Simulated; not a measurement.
# BiRb2F6, r2SCAN: a self-consistent calculation at fixed positions

Program: an electronic-structure code (development build), plane waves with its own PAW datasets. The cell is a crystal's, with a point defect. It was generated, and needn't be a real material.

## Input

Lengths are in Å, energies in eV and positions fractional. Keys for the starting density, mixing and convergence are left out.

```yaml
crystal:
  lattice:
    - [-0.107597, 4.409263, 4.449496]
    - [4.453901, -0.125852, 4.467751]
    - [4.375388, 4.349004, -0.047338]
  atoms:
    - { symbol: Bi, position: [0.0013, 0.00548, 0.996423] }
    - { symbol: Rb, position: [0.256762, 0.255229, 0.250156] }
    - { symbol: Rb, position: [0.731742, 0.750697, 0.751927] }
    - { symbol: F, position: [0.761443, 0.246203, 0.230598] }
    - { symbol: F, position: [0.241623, 0.758581, 0.237371] }
    - { symbol: F, position: [0.227339, 0.784121, 0.759454] }
    - { symbol: F, position: [0.765286, 0.229609, 0.762599] }
    - { symbol: F, position: [0.244842, 0.237021, 0.751633] }
    - { symbol: F, position: [0.767011, 0.763984, 0.220653] }
kpoints:
  mp_grid: { grid: [4, 4, 4], shift: [0.5, 0.0, 0.5] }
magnetization:
  spin_polarized: false
scf:
  occupations: { method: fermi_dirac, width: 0.0876 }
  lower_state_search: "off"
hamiltonian:
  pseudopotentials: { kind: paw }
  xc: r2scan
basis:
  ecutwfc: 500
```

## Result

- Free energy: -23831.2448 eV per cell, -2647.9161 eV per atom (its zero depends on the PAW datasets)
- Energy extrapolated to zero smearing: -23831.1948 eV per cell
- Valence electrons: 75
- k-points at the start of the run: 32
- Spin: not polarised

Electrons near each atom are the smooth valence density's integral over a sphere (radii in Å: Bi 1.40, Rb 1.40, F 0.96). The spheres may overlap, only waves up to 11 Å⁻¹ are summed, and the values aren't ionic charges.

| Atom | Electrons |
|---|---|
| Bi 1 | 12.94 |
| Rb 2 | 7.44 |
| Rb 3 | 7.44 |
| F 4 | 6.69 |
| F 5 | 6.69 |
| F 6 | 6.72 |
| F 7 | 6.71 |
| F 8 | 6.69 |
| F 9 | 6.69 |

Long-wave Fourier components of the smooth valence density, as its integral over the cell times exp(-iG·r), in electrons:

| h k l | d, Å | Re | Im |
|---|---|---|---|
| 0 1 0 | 5.240 | 15.0 | -0.50 |
| 1 0 0 | 5.212 | 13.6 | -0.13 |
| 0 0 1 | 5.118 | 14.8 | 0.37 |
| 1 1 1 | 5.046 | 15.2 | -0.23 |
| 1 1 0 | 4.482 | 11.4 | -0.72 |
| 0 1 1 | 4.465 | 11.6 | 2.52 |
| 1 0 1 | 4.439 | 11.4 | 1.55 |
| 1 -1 0 | 3.216 | 6.50 | -0.46 |
| 0 1 -1 | 3.178 | 6.13 | -1.41 |
| 1 0 -1 | 3.174 | 6.24 | 1.24 |
| 1 2 1 | 3.152 | 6.16 | 0.95 |
| 2 1 1 | 3.131 | 5.71 | 0.20 |
| 1 1 2 | 3.084 | 5.68 | 1.33 |
| 1 -1 -1 | 2.725 | 6.06 | -0.42 |

This state isn't known to be the ground state.
